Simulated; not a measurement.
# Bi2Cl4Te2S2, a composed functional: a self-consistent calculation at fixed positions

Program: an electronic-structure code (development build), plane waves with its own PAW datasets. The cell is a known structure type with other elements put in, at an estimated volume. It was generated, and needn't be a real material.

## Input

Lengths are in Å, energies in eV and positions fractional. Keys for the starting density, mixing and convergence are left out.

```yaml
crystal:
  lattice:
    - [4.241003, 0.0, 0.0]
    - [2.120502, -6.831125, 0.0]
    - [0.0, 0.0, -9.186169]
  atoms:
    - { symbol: Bi, position: [0.2997, 0.4006, 0.75] }
    - { symbol: Bi, position: [0.7003, 0.5994, 0.25] }
    - { symbol: Cl, position: [0.35239, 0.29522, 0.43825] }
    - { symbol: Cl, position: [0.64761, 0.70478, 0.93825] }
    - { symbol: Cl, position: [0.64761, 0.70478, 0.56175] }
    - { symbol: Cl, position: [0.35239, 0.29522, 0.06175] }
    - { symbol: Te, position: [0.0, 0.0, 0.5] }
    - { symbol: Te, position: [0.0, 0.0, 0.0] }
    - { symbol: S, position: [0.93727, 0.12546, 0.75] }
    - { symbol: S, position: [0.06273, 0.87454, 0.25] }
kpoints:
  mp_grid: { grid: [3, 2, 1], shift: [0, 0, 0] }
magnetization:
  spin_polarized: false
scf:
  occupations: { method: fermi_dirac, width: 0.0673 }
hamiltonian:
  pseudopotentials: { kind: paw }
  xc:
    exchange: pbe
    correlation: pbe
    exx: { coeff: 0.387, omega: 0.287 }
basis:
  ecutwfc: 420
```

## Result

The hybrid ran on the mesh above. Its free energy and density were then corrected to a 5×3×2 mesh, by adding the change that a PBE run showed between the two meshes.

- Free energy: -44904.6278 eV per cell, -4490.4628 eV per atom (its zero depends on the PAW datasets)
- Valence electrons: 102
- k-points at the start of the run: 4
- Spin: not polarised

Electrons near each atom are the smooth valence density's integral over a sphere (radii in Å: Bi 1.40, Cl 1.28, Te 1.40, S 1.32). The spheres may overlap, only waves up to 11 Å⁻¹ are summed, and the values aren't ionic charges.

| Atom | Electrons |
|---|---|
| Bi 1 | 12.43 |
| Bi 2 | 12.43 |
| Cl 3 | 6.16 |
| Cl 4 | 6.16 |
| Cl 5 | 6.16 |
| Cl 6 | 6.16 |
| Te 7 | 14.06 |
| Te 8 | 14.06 |
| S 9 | 5.39 |
| S 10 | 5.39 |

Long-wave Fourier components of the smooth valence density, as its integral over the cell times exp(-iG·r), in electrons:

| h k l | d, Å | Re | Im |
|---|---|---|---|
| 0 1 0 | 6.831 | 7.79 | 0.00 |
| 0 1 1 | 5.482 | 12.0 | 0.00 |
| 0 1 -1 | 5.482 | -12.0 | 0.00 |
| 0 0 2 | 4.593 | 9.87 | 0.00 |
| 1 0 0 | 4.050 | 12.3 | 0.00 |
| 1 1 0 | 4.050 | 12.3 | 0.00 |
| 0 1 2 | 3.812 | 29.1 | 0.00 |
| 0 1 -2 | 3.812 | 29.1 | 0.00 |
| 1 0 1 | 3.706 | 9.69 | 0.00 |
| 1 0 -1 | 3.706 | -9.69 | 0.00 |
| 1 1 1 | 3.706 | -9.68 | 0.00 |
| 1 1 -1 | 3.706 | 9.68 | 0.00 |
| 0 2 0 | 3.416 | 12.3 | 0.00 |
| 0 2 1 | 3.201 | -7.02 | 0.00 |

This state isn't known to be the ground state.
